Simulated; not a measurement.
# Te8Nb4Ni4, PBE: a self-consistent calculation at fixed positions

Program: an electronic-structure code (development build), plane waves with its own PAW datasets. The cell is a known structure type with other elements put in, then strained and with its atoms displaced. It was generated, and needn't be a real material.

## Input

Lengths are in Å, energies in eV and positions fractional. Keys for the starting density, mixing and convergence are left out.

```yaml
crystal:
  lattice:
    - [7.258522, -0.073495, 0.107412]
    - [-0.063652, 6.28693, -0.025848]
    - [-0.206131, -0.029457, 8.022413]
  atoms:
    - { symbol: Te, position: [0.322505, 0.24419, 0.25212] }
    - { symbol: Te, position: [0.680155, 0.746564, 0.251232] }
    - { symbol: Te, position: [0.675832, 0.750731, 0.749021] }
    - { symbol: Te, position: [0.325261, 0.254823, 0.752923] }
    - { symbol: Te, position: [0.220434, 0.755591, 0.971935] }
    - { symbol: Te, position: [0.773735, 0.261136, 0.526288] }
    - { symbol: Te, position: [0.7613, 0.241101, 0.024272] }
    - { symbol: Te, position: [0.238796, 0.757518, 0.469655] }
    - { symbol: Nb, position: [0.014302, 0.534114, 0.20788] }
    - { symbol: Nb, position: [0.985118, 0.015963, 0.306482] }
    - { symbol: Nb, position: [0.968603, 0.480961, 0.800328] }
    - { symbol: Nb, position: [0.010841, 0.982408, 0.698786] }
    - { symbol: Ni, position: [0.110398, 0.349063, 0.494259] }
    - { symbol: Ni, position: [0.890961, 0.861197, 0.001028] }
    - { symbol: Ni, position: [0.887448, 0.643573, 0.499748] }
    - { symbol: Ni, position: [0.11447, 0.157493, 0.00683] }
kpoints:
  mp_grid: { grid: [3, 3, 3], shift: [0.5, 0.5, 0.5] }
magnetization:
  spin_polarized: false
scf:
  occupations: { method: fermi_dirac }
  lower_state_search: "off"
hamiltonian:
  pseudopotentials: { kind: paw }
  xc: pbe
basis:
  ecutwfc: 420
```

## Result

- Free energy: -97414.5182 eV per cell, -6088.4074 eV per atom (its zero depends on the PAW datasets)
- Energy extrapolated to zero smearing: -97414.3674 eV per cell
- Valence electrons: 252
- k-points at the start of the run: 14
- Spin: not polarised

Electrons near each atom are the smooth valence density's integral over a sphere (radii in Å: Te 1.40, Nb 1.40, Ni 1.38). The spheres may overlap, only waves up to 11 Å⁻¹ are summed, and the values aren't ionic charges.

| Atom | Electrons |
|---|---|
| Te 1 | 14.20 |
| Te 2 | 14.21 |
| Te 3 | 14.19 |
| Te 4 | 14.14 |
| Te 5 | 14.22 |
| Te 6 | 14.25 |
| Te 7 | 14.17 |
| Te 8 | 14.16 |
| Nb 9 | 11.32 |
| Nb 10 | 11.35 |
| Nb 11 | 11.30 |
| Nb 12 | 11.29 |
| Ni 13 | 17.92 |
| Ni 14 | 17.97 |
| Ni 15 | 17.98 |
| Ni 16 | 17.88 |

Long-wave Fourier components of the smooth valence density, as its integral over the cell times exp(-iG·r), in electrons:

| h k l | d, Å | Re | Im |
|---|---|---|---|
| 0 0 1 | 8.024 | -1.13 | -1.57 |
| 1 0 0 | 7.258 | 78.9 | 1.46 |
| 0 1 0 | 6.286 | 0.83 | -0.47 |
| 1 0 -1 | 5.412 | 1.80 | 1.11 |
| 1 0 1 | 5.354 | -2.83 | -1.60 |
| 0 1 -1 | 4.967 | 27.1 | 0.09 |
| 0 1 1 | 4.930 | 28.2 | -1.55 |
| 1 -1 0 | 4.800 | 28.1 | -2.78 |
| 1 1 0 | 4.704 | -27.3 | -1.28 |
| 1 -1 -1 | 4.122 | 14.8 | 0.50 |
| 1 -1 1 | 4.117 | 19.9 | -0.59 |
| 1 1 -1 | 4.081 | 14.1 | 3.43 |
| 1 1 1 | 4.036 | 20.8 | 5.89 |
| 0 0 2 | 4.012 | 29.8 | 2.71 |

This state isn't known to be the ground state.
